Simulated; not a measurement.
# Sb2Rb2Zn2, PBE: a self-consistent calculation at fixed positions

Program: an electronic-structure code (development build), plane waves with its own PAW datasets. The cell is a known structure type with other elements put in, at an estimated volume. It was generated, and needn't be a real material.

## Input

Lengths are in Å, energies in eV and positions fractional. Keys for the starting density, mixing and convergence are left out.

```yaml
crystal:
  lattice:
    - [4.765607, 0.0, 0.0]
    - [0.0, 4.765607, 0.0]
    - [0.0, 0.0, 8.522894]
  atoms:
    - { symbol: Sb, position: [0.0, 0.5, 0.178] }
    - { symbol: Sb, position: [0.5, 0.0, 0.822] }
    - { symbol: Rb, position: [0.0, 0.5, 0.646] }
    - { symbol: Rb, position: [0.5, 0.0, 0.354] }
    - { symbol: Zn, position: [0.0, 0.0, 0.0] }
    - { symbol: Zn, position: [0.5, 0.5, 0.0] }
kpoints:
  mp_grid: { grid: [4, 4, 2], shift: [0.0, 0.0, 0.0] }
magnetization:
  spin_polarized: false
scf:
  occupations: { method: fermi_dirac }
  lower_state_search: "off"
hamiltonian:
  pseudopotentials: { kind: paw }
  xc: pbe
basis:
  ecutwfc: 420
```

## Result

- Free energy: -26143.7318 eV per cell, -4357.2886 eV per atom (its zero depends on the PAW datasets)
- Energy extrapolated to zero smearing: -26143.7151 eV per cell
- Valence electrons: 72
- k-points at the start of the run: 12
- Spin: not polarised

Electrons near each atom are the smooth valence density's integral over a sphere (radii in Å: Sb 1.40, Rb 1.40, Zn 1.40). The spheres may overlap, only waves up to 11 Å⁻¹ are summed, and the values aren't ionic charges.

| Atom | Electrons |
|---|---|
| Sb 1 | 13.12 |
| Sb 2 | 13.12 |
| Rb 3 | 7.47 |
| Rb 4 | 7.47 |
| Zn 5 | 11.05 |
| Zn 6 | 11.05 |

Long-wave Fourier components of the smooth valence density, as the integral over the cell of the density times exp(-iG·r), in electrons:

| h k l | d, Å | Re | Im |
|---|---|---|---|
| 0 0 1 | 8.523 | 25.4 | 0.00 |
| 0 0 2 | 4.261 | 2.40 | 0.00 |
| 0 1 1 | 4.160 | 0.00 | 11.1 |
| 0 1 -1 | 4.160 | 0.00 | -11.1 |
| 1 0 1 | 4.160 | 0.00 | -11.1 |
| 1 0 -1 | 4.160 | 0.00 | 11.1 |
| 1 1 0 | 3.370 | -11.2 | 0.00 |
| 1 -1 0 | 3.370 | -11.2 | 0.00 |
| 0 1 2 | 3.177 | 0.00 | 23.2 |
| 0 1 -2 | 3.177 | 0.00 | -23.2 |
| 1 0 2 | 3.177 | 0.00 | -23.2 |
| 1 0 -2 | 3.177 | 0.00 | 23.2 |
| 1 1 1 | 3.134 | 14.6 | 0.00 |
| 1 1 -1 | 3.134 | 14.6 | 0.00 |

This state isn't known to be the ground state.
